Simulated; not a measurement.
# Cs4Zn2P4, r2SCAN: a self-consistent calculation at fixed positions

Program: an electronic-structure code (development build), plane waves with its own PAW datasets. The cell is a known structure type with other elements put in, at an estimated volume. It was generated, and needn't be a real material.

## Input

Lengths are in Å, energies in eV and positions fractional. Keys for the starting density, mixing and convergence are left out.

```yaml
crystal:
  lattice:
    - [0.0, 0.0, 6.643137]
    - [7.029136, 0.0, 0.0]
    - [3.514568, 6.818969, -3.321568]
  atoms:
    - { symbol: Cs, position: [0.3597, 0.83148, 0.7194] }
    - { symbol: Cs, position: [0.6403, 0.16852, 0.2806] }
    - { symbol: Cs, position: [0.1403, 0.55088, 0.2806] }
    - { symbol: Cs, position: [0.8597, 0.44912, 0.7194] }
    - { symbol: Zn, position: [0.25, 0.0, 0.0] }
    - { symbol: Zn, position: [0.75, 0.0, 0.0] }
    - { symbol: P, position: [0.10649, 0.09359, 0.21298] }
    - { symbol: P, position: [0.89351, 0.90641, 0.78702] }
    - { symbol: P, position: [0.39351, 0.30657, 0.78702] }
    - { symbol: P, position: [0.60649, 0.69343, 0.21298] }
kpoints:
  mp_grid: { grid: [3, 3, 3], shift: [0.0, 0.0, 0.5] }
magnetization:
  spin_polarized: false
scf:
  occupations: { method: fermi_dirac }
  lower_state_search: "off"
hamiltonian:
  pseudopotentials: { kind: paw }
  xc: r2scan
basis:
  ecutwfc: 500
```

## Result

- Free energy: -32432.1705 eV per cell, -3243.2170 eV per atom (its zero depends on the PAW datasets)
- Energy extrapolated to zero smearing: -32431.9937 eV per cell
- Valence electrons: 80
- k-points at the start of the run: 8
- Spin: not polarised

Electrons near each atom are the smooth valence density's integral over a sphere (radii in Å: Cs 1.40, Zn 1.40, P 1.39). The spheres may overlap, only waves up to 11 Å⁻¹ are summed, and the values aren't ionic charges.

| Atom | Electrons |
|---|---|
| Cs 1 | 6.72 |
| Cs 2 | 6.72 |
| Cs 3 | 6.72 |
| Cs 4 | 6.72 |
| Zn 5 | 11.16 |
| Zn 6 | 11.16 |
| P 7 | 4.24 |
| P 8 | 4.24 |
| P 9 | 4.24 |
| P 10 | 4.24 |

Long-wave Fourier components of the smooth valence density, as its integral over the cell times exp(-iG·r), in electrons:

| h k l | d, Å | Re | Im |
|---|---|---|---|
| 0 0 1 | 6.819 | 20.6 | 0.00 |
| 0 1 0 | 6.248 | 19.5 | 0.00 |
| 0 1 1 | 6.248 | 19.5 | 0.00 |
| 1 1 1 | 3.940 | 6.26 | 0.00 |
| 1 1 -1 | 3.940 | -6.26 | 0.00 |
| 1 -1 0 | 3.940 | -6.26 | 0.00 |
| 1 -1 -2 | 3.940 | 6.26 | 0.00 |
| 0 1 2 | 3.817 | 23.0 | 0.00 |
| 0 1 -1 | 3.817 | 23.0 | 0.00 |
| 0 2 1 | 3.515 | -1.31 | 0.00 |
| 0 0 2 | 3.409 | -4.23 | 0.00 |
| 2 0 -1 | 3.322 | 5.44 | 0.00 |
| 0 2 0 | 3.124 | 17.6 | 0.00 |
| 0 2 2 | 3.124 | 17.6 | 0.00 |

This state isn't known to be the ground state.
